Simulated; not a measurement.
# B2Re6, BLYP with spin-orbit coupling: a self-consistent calculation at fixed positions

Program: an electronic-structure code (development build), plane waves with its own PAW datasets. The cell is strained, with displaced atoms. It was generated, and needn't be a real material.

## Input

Lengths are in Å, energies in eV and positions fractional. Keys for the starting density, mixing and convergence are left out.

```yaml
crystal:
  lattice:
    - [2.874884, -0.004776, 0.021799]
    - [1.445137, -4.620925, 0.037279]
    - [-0.054747, 0.041118, -7.23943]
  atoms:
    - { symbol: B, position: [0.731079, 0.517626, 0.749371] }
    - { symbol: B, position: [0.267484, 0.492028, 0.25262] }
    - { symbol: Re, position: [0.417814, 0.150419, 0.750346], spin: 2, spin_axis: [-0.00756, 0.00568, -0.99996] }
    - { symbol: Re, position: [0.578889, 0.852486, 0.248723], spin: 2, spin_axis: [-0.00756, 0.00568, -0.99996] }
    - { symbol: Re, position: [0.118235, 0.730595, 0.938942], spin: 2, spin_axis: [-0.00756, 0.00568, -0.99996] }
    - { symbol: Re, position: [0.864526, 0.259818, 0.429868], spin: 2, spin_axis: [-0.00756, 0.00568, -0.99996] }
    - { symbol: Re, position: [0.856883, 0.275019, 0.064156], spin: 2, spin_axis: [-0.00756, 0.00568, -0.99996] }
    - { symbol: Re, position: [0.120931, 0.728154, 0.561786], spin: 2, spin_axis: [-0.00756, 0.00568, -0.99996] }
kpoints:
  mp_grid: { grid: [7, 4, 3], shift: [0.5, 0.0, 0.0] }
magnetization:
  noncollinear: true
  spin_orbit: true
scf:
  occupations: { method: fermi_dirac, width: 0.0126 }
hamiltonian:
  pseudopotentials: { kind: paw_fr }
  xc: blyp
basis:
  ecutwfc: 420
```

## Result

- Free energy: -65831.2731 eV per cell, -8228.9091 eV per atom (its zero depends on the PAW datasets)
- Energy extrapolated to zero smearing: -65831.2722 eV per cell
- Valence electrons: 96
- k-points at the start of the run: 84
- Spin: spinor wavefunctions, with every site's spin moment under 0.01 μB

Electrons near each atom are the smooth valence density's integral over a sphere (radii in Å: B 1.15, Re 1.40). The spheres may overlap, only waves up to 11 Å⁻¹ are summed, and the values aren't ionic charges.

| Atom | Electrons |
|---|---|
| B 1 | 3.46 |
| B 2 | 3.52 |
| Re 3 | 14.06 |
| Re 4 | 14.15 |
| Re 5 | 14.18 |
| Re 6 | 14.19 |
| Re 7 | 14.19 |
| Re 8 | 14.15 |

Long-wave Fourier components of the smooth valence density, as its integral over the cell times exp(-iG·r), in electrons:

| h k l | d, Å | Re | Im |
|---|---|---|---|
| 0 0 1 | 7.239 | 0.31 | -0.88 |
| 0 1 0 | 4.618 | 3.87 | -0.03 |
| 0 1 -1 | 3.913 | -0.86 | 0.27 |
| 0 1 1 | 3.873 | -0.50 | -0.22 |
| 0 0 2 | 3.619 | 3.92 | 0.36 |
| 0 1 -2 | 2.865 | -9.78 | 0.30 |
| 0 1 2 | 2.833 | -8.43 | 1.32 |
| 1 1 0 | 2.747 | 5.54 | 1.37 |
| 1 0 0 | 2.742 | 7.10 | 1.15 |
| 1 1 -1 | 2.584 | 11.6 | 0.67 |
| 1 0 -1 | 2.574 | -12.4 | 0.13 |
| 1 0 1 | 2.555 | 12.0 | 0.62 |
| 1 1 1 | 2.553 | -11.8 | -1.24 |
| 0 0 3 | 2.413 | 0.64 | -0.45 |

This state isn't known to be the ground state.
